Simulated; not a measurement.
# RbS, r2SCAN0: a self-consistent calculation at fixed positions

Program: an electronic-structure code (development build), plane waves with its own PAW datasets. The cell is a known structure type with other elements put in, then strained and with its atoms displaced. It was generated, and needn't be a real material.

## Input

Lengths are in Å, energies in eV and positions fractional. Keys for the starting density, mixing and convergence are left out.

```yaml
crystal:
  lattice:
    - [-0.003067, 3.125139, 3.09537]
    - [3.101028, -0.006187, 3.09849]
    - [3.12891, 3.15614, -0.034069]
  atoms:
    - { symbol: Rb, position: [0.011178, 0.981333, 0.93188] }
    - { symbol: S, position: [0.464413, 0.584181, 0.550012] }
kpoints:
  mp_grid: { grid: [3, 3, 3], shift: [0, 0, 0] }
magnetization:
  spin_polarized: false
scf:
  occupations: { method: fermi_dirac, width: 0.0483 }
hamiltonian:
  pseudopotentials: { kind: paw }
  xc: r2scan0
basis:
  ecutwfc: 500
```

## Result

The hybrid ran on the mesh above. Its free energy and density were then corrected to a 5×5×5 mesh, by adding the change that an r2SCAN run showed between the two meshes.

- Free energy: -4182.5228 eV per cell, -2091.2614 eV per atom (its zero depends on the PAW datasets)
- Valence electrons: 15
- k-points at the start of the run: 14
- Spin: not polarised

Electrons near each atom are the smooth valence density's integral over a sphere (radii in Å: Rb 1.40, S 1.32). The spheres may overlap, only waves up to 11 Å⁻¹ are summed, and the values aren't ionic charges.

| Atom | Electrons |
|---|---|
| Rb 1 | 7.59 |
| S 2 | 5.19 |

Long-wave Fourier components of the smooth valence density, as the integral over the cell of the density times exp(-iG·r), in electrons:

| h k l | d, Å | Re | Im |
|---|---|---|---|
| 0 0 1 | 3.644 | 1.38 | 3.23 |
| 0 1 0 | 3.601 | 2.08 | 2.36 |
| 1 0 0 | 3.596 | 1.72 | -1.15 |
| 1 1 1 | 3.591 | 1.75 | 4.33 |
| 1 0 1 | 3.143 | 6.86 | 1.29 |
| 0 1 1 | 3.116 | 5.74 | -0.08 |
| 1 1 0 | 3.114 | 6.92 | -0.61 |
| 0 1 -1 | 2.225 | 3.35 | -0.97 |
| 1 1 2 | 2.222 | 2.23 | 0.90 |
| 1 0 -1 | 2.214 | 3.16 | -0.52 |
| 1 -1 0 | 2.204 | 3.25 | 0.41 |
| 2 1 1 | 2.199 | 3.11 | 0.55 |
| 1 2 1 | 2.192 | 2.45 | 0.18 |
| 1 0 2 | 1.905 | 0.69 | 1.30 |

This state isn't known to be the ground state.
